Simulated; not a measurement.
# F16Li8Cs8, revPBE: a self-consistent calculation at fixed positions

Program: an electronic-structure code (development build), plane waves with its own PAW datasets. The cell is a slab in vacuum. It was generated, and needn't be a real material.

## Input

Lengths are in Å, energies in eV and positions fractional. Keys for the starting density, mixing and convergence are left out.

```yaml
crystal:
  lattice:
    - [6.173617, 0.0, 0.0]
    - [-3.06458, 5.999778, 0.0]
    - [0.0, 0.0, 32.83808902]
  atoms:
    - { symbol: F, position: [0.344153, 0.620975, 0.43646752] }
    - { symbol: F, position: [0.350315, 0.655891, 0.68652529] }
    - { symbol: F, position: [0.688373, 0.361529, 0.30180209] }
    - { symbol: F, position: [0.665897, 0.315976, 0.56395026] }
    - { symbol: Li, position: [0.053519, 0.584482, 0.40555372] }
    - { symbol: Li, position: [0.077982, 0.564709, 0.65959631] }
    - { symbol: Li, position: [0.547605, 0.575574, 0.4602913] }
    - { symbol: Li, position: [0.564737, 0.583454, 0.71600118] }
    - { symbol: Li, position: [0.96766, 0.397823, 0.33292021] }
    - { symbol: Li, position: [0.965022, 0.410598, 0.58921726] }
    - { symbol: Li, position: [0.456028, 0.402433, 0.27746179] }
    - { symbol: Li, position: [0.483063, 0.396473, 0.53672276] }
    - { symbol: Cs, position: [0.845274, 0.143698, 0.48012875] }
    - { symbol: Cs, position: [0.868669, 0.186279, 0.74115424] }
    - { symbol: Cs, position: [0.302395, 0.174627, 0.39716785] }
    - { symbol: Cs, position: [0.348761, 0.177657, 0.6484159] }
    - { symbol: Cs, position: [0.166801, 0.824355, 0.25884576] }
    - { symbol: Cs, position: [0.140633, 0.768431, 0.51518686] }
    - { symbol: Cs, position: [0.665212, 0.828917, 0.35132432] }
    - { symbol: Cs, position: [0.67557, 0.783715, 0.60985] }
    - { symbol: F, position: [0.833473, 0.663289, 0.4368982] }
    - { symbol: F, position: [0.874341, 0.699137, 0.68925678] }
    - { symbol: F, position: [0.138131, 0.295462, 0.31206947] }
    - { symbol: F, position: [0.134832, 0.267474, 0.56032246] }
    - { symbol: F, position: [0.885329, 0.258587, 0.39006265] }
    - { symbol: F, position: [0.895441, 0.279118, 0.64288761] }
    - { symbol: F, position: [0.388604, 0.2533, 0.47851462] }
    - { symbol: F, position: [0.421016, 0.30213, 0.73619792] }
    - { symbol: F, position: [0.115333, 0.709835, 0.35470981] }
    - { symbol: F, position: [0.111299, 0.694774, 0.60638399] }
    - { symbol: F, position: [0.598828, 0.730807, 0.26609984] }
    - { symbol: F, position: [0.604776, 0.706078, 0.52136537] }
kpoints:
  mp_grid: { grid: [4, 3, 1], shift: [0.0, 0.5, 0.0] }
magnetization:
  spin_polarized: false
scf:
  occupations: { method: fermi_dirac }
  lower_state_search: "off"
hamiltonian:
  pseudopotentials: { kind: paw }
  xc: revpbe
efield:
  axis: 3
  dipole_correction: true
basis:
  ecutwfc: 420
```

## Result

- Free energy: -60062.8738 eV per cell, -1876.9648 eV per atom (its zero depends on the PAW datasets)
- Energy extrapolated to zero smearing: -60062.8738 eV per cell
- Valence electrons: 208
- k-points at the start of the run: 7
- Spin: not polarised

Electrons near each atom are the smooth valence density's integral over a sphere (radii in Å: F 0.96, Li 1.40, Cs 1.40). The spheres may overlap, only waves up to 11 Å⁻¹ are summed, and the values aren't ionic charges.

| Atom | Electrons |
|---|---|
| F 1 | 6.74 |
| F 2 | 6.72 |
| F 3 | 6.71 |
| F 4 | 6.73 |
| Li 5 | 3.58 |
| Li 6 | 4.17 |
| Li 7 | 4.74 |
| Li 8 | 3.66 |
| Li 9 | 4.27 |
| Li 10 | 4.04 |
| Li 11 | 3.35 |
| Li 12 | 3.87 |
| Cs 13 | 6.71 |
| Cs 14 | 6.68 |
| Cs 15 | 6.73 |
| Cs 16 | 6.71 |
| Cs 17 | 6.68 |
| Cs 18 | 6.71 |
| Cs 19 | 6.71 |
| Cs 20 | 6.71 |
| F 21 | 6.72 |
| F 22 | 6.69 |
| F 23 | 6.72 |
| F 24 | 6.69 |
| F 25 | 6.71 |
| F 26 | 6.72 |
| F 27 | 6.70 |
| F 28 | 6.69 |
| F 29 | 6.71 |
| F 30 | 6.73 |
| F 31 | 6.67 |
| F 32 | 6.71 |

Long-wave Fourier components of the smooth valence density, as its integral over the cell times exp(-iG·r), in electrons:

| h k l | d, Å | Re | Im |
|---|---|---|---|
| 0 0 1 | 32.838 | -129 | -0.64 |
| 0 0 2 | 16.419 | -3.25 | -0.18 |
| 0 0 3 | 10.946 | 39.6 | 0.93 |
| 0 0 4 | 8.210 | 4.42 | 0.74 |
| 0 0 5 | 6.568 | -21.2 | -3.60 |
| 0 1 0 | 6.000 | -30.8 | -2.02 |
| 0 1 1 | 5.902 | 30.0 | -0.67 |
| 0 1 -1 | 5.902 | 9.95 | 3.60 |
| 0 1 2 | 5.635 | 3.09 | 0.58 |
| 0 1 -2 | 5.635 | -1.44 | -2.57 |
| 1 0 0 | 5.498 | 4.95 | 1.10 |
| 1 -1 0 | 5.481 | 5.40 | 3.20 |
| 0 0 6 | 5.473 | -5.24 | 3.39 |
| 1 0 1 | 5.423 | -7.08 | -1.10 |

This state isn't known to be the ground state.
